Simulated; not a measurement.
# O2S2La2Cu2, PBE +U: a self-consistent calculation at fixed positions

Program: an electronic-structure code (development build), plane waves with its own PAW datasets. The cell matches entry 1532334 of the Crystallography Open Database, at 0.971 times its volume per atom.

## Input

Lengths are in Å, energies in eV and positions fractional. Keys for the starting density, mixing and convergence are left out.

```yaml
crystal:
  lattice:
    - [3.95683682, 0.0, 0.0]
    - [0.0, 3.95683682, 0.0]
    - [0.0, 0.0, 8.43342651]
  atoms:
    - { symbol: O, position: [0.25, 0.75, 0.0] }
    - { symbol: O, position: [0.75, 0.25, 0.0] }
    - { symbol: S, position: [0.25, 0.25, 0.661] }
    - { symbol: S, position: [0.75, 0.75, 0.339] }
    - { symbol: La, position: [0.25, 0.25, 0.1478] }
    - { symbol: La, position: [0.75, 0.75, 0.8522] }
    - { symbol: Cu, position: [0.25, 0.75, 0.5] }
    - { symbol: Cu, position: [0.75, 0.25, 0.5] }
kpoints:
  mp_grid: { grid: [5, 5, 2], shift: [0.0, 0.0, 0.5] }
magnetization:
  spin_polarized: false
scf:
  occupations: { method: fermi_dirac }
hamiltonian:
  pseudopotentials: { kind: paw }
  xc: pbe
  hubbard:
    projectors: all-electron-ortho-atomic
    sites: [{ species: Cu, l: d, u_eff: 3.17 }]
basis:
  ecutwfc: 420
```

## Result

- Free energy: -28700.3277 eV per cell, -3587.5410 eV per atom (its zero depends on the PAW datasets)
- Energy extrapolated to zero smearing: -28700.3277 eV per cell
- Valence electrons: 84
- k-points at the start of the run: 6
- Spin: not polarised

Electrons near each atom are the smooth valence density's integral over a sphere (radii in Å: O 0.95, S 1.32, La 1.40, Cu 1.40). The spheres may overlap, only waves up to 11 Å⁻¹ are summed, and the values aren't ionic charges.

| Atom | Electrons |
|---|---|
| O 1 | 5.73 |
| O 2 | 5.73 |
| S 3 | 5.46 |
| S 4 | 5.46 |
| La 5 | 8.34 |
| La 6 | 8.34 |
| Cu 7 | 18.66 |
| Cu 8 | 18.66 |

Eigenvalues of the Hubbard occupation matrices (for one spin):

- Cu 7 3d: 0.98 0.98 0.98 0.99 0.99
- Cu 8 3d: 0.98 0.98 0.98 0.99 0.99

Long-wave Fourier components of the smooth valence density, as its integral over the cell times exp(-iG·r), in electrons:

| h k l | d, Å | Re | Im |
|---|---|---|---|
| 0 0 1 | 8.433 | -19.3 | 0.00 |
| 0 0 2 | 4.217 | 36.4 | 0.00 |
| 0 1 1 | 3.582 | -2.58 | 0.00 |
| 0 1 -1 | 3.582 | 2.58 | 0.00 |
| 1 0 1 | 3.582 | -2.58 | 0.00 |
| 1 0 -1 | 3.582 | 2.58 | 0.00 |
| 0 1 2 | 2.885 | -11.7 | 0.00 |
| 0 1 -2 | 2.885 | 11.7 | 0.00 |
| 1 0 2 | 2.885 | -11.7 | 0.00 |
| 1 0 -2 | 2.885 | 11.7 | 0.00 |
| 0 0 3 | 2.811 | -21.7 | 0.00 |
| 1 1 0 | 2.798 | 25.2 | 0.00 |
| 1 -1 0 | 2.798 | -25.2 | 0.00 |
| 1 1 1 | 2.656 | -20.8 | 0.00 |

This state isn't known to be the ground state.
